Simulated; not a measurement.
# Ge2Au2Dy2, r2SCAN: a self-consistent calculation at fixed positions

Program: an electronic-structure code (development build), plane waves with its own PAW datasets. The cell matches entry 1510120 of the Crystallography Open Database, at 0.999 times its volume per atom.

## Input

Lengths are in Å, energies in eV and positions fractional. Keys for the starting density, mixing and convergence are left out.

```yaml
crystal:
  lattice:
    - [4.40900598, 0.0, 0.0]
    - [-2.20450299, 3.81831313, 0.0]
    - [0.0, 0.0, 7.28370587]
  atoms:
    - { symbol: Ge, position: [0.3333, 0.6667, 0.48] }
    - { symbol: Ge, position: [0.6666, 0.3333, 0.98] }
    - { symbol: Au, position: [0.3333, 0.6667, 0.046] }
    - { symbol: Au, position: [0.6666, 0.3333, 0.546] }
    - { symbol: Dy, position: [0.0, 0.0, 0.0] }
    - { symbol: Dy, position: [0.0, 0.0, 0.5] }
kpoints:
  mp_grid: { grid: [5, 5, 3], shift: [0.0, 0.0, 0.0] }
magnetization:
  spin_polarized: false
scf:
  occupations: { method: gaussian, width: 0.1254 }
  lower_state_search: standard
hamiltonian:
  pseudopotentials: { kind: paw }
  xc: r2scan
basis:
  ecutwfc: 500
```

## Result

- Free energy: -56155.7290 eV per cell, -9359.2882 eV per atom (its zero depends on the PAW datasets)
- Energy extrapolated to zero smearing: -56155.6185 eV per cell
- Valence electrons: 106
- k-points at the start of the run: 24
- Spin: not polarised

Electrons near each atom are the smooth valence density's integral over a sphere (radii in Å: Ge 1.40, Au 1.40, Dy 1.40). The spheres may overlap, only waves up to 11 Å⁻¹ are summed, and the values aren't ionic charges.

| Atom | Electrons |
|---|---|
| Ge 1 | 13.44 |
| Ge 2 | 13.44 |
| Au 3 | 18.35 |
| Au 4 | 18.35 |
| Dy 5 | 18.52 |
| Dy 6 | 18.52 |

Long-wave Fourier components of the smooth valence density, as its integral over the cell times exp(-iG·r), in electrons:

| h k l | d, Å | Re | Im |
|---|---|---|---|
| 0 1 0 | 3.818 | 4.19 | 0.00 |
| 1 0 0 | 3.818 | 4.18 | -0.01 |
| 1 -1 0 | 3.818 | 4.18 | -0.01 |
| 0 0 2 | 3.642 | 72.4 | -9.48 |
| 0 1 1 | 3.382 | 8.59 | 3.66 |
| 0 1 -1 | 3.382 | -8.59 | 3.66 |
| 1 0 1 | 3.382 | -8.59 | -3.67 |
| 1 0 -1 | 3.382 | 8.59 | -3.66 |
| 1 -1 1 | 3.382 | 8.59 | 3.67 |
| 1 -1 -1 | 3.382 | -8.59 | 3.66 |
| 0 1 2 | 2.635 | 5.89 | 3.36 |
| 0 1 -2 | 2.635 | 5.89 | -3.36 |
| 1 0 2 | 2.635 | 5.88 | 3.35 |
| 1 0 -2 | 2.635 | 5.88 | -3.36 |

This state isn't known to be the ground state.
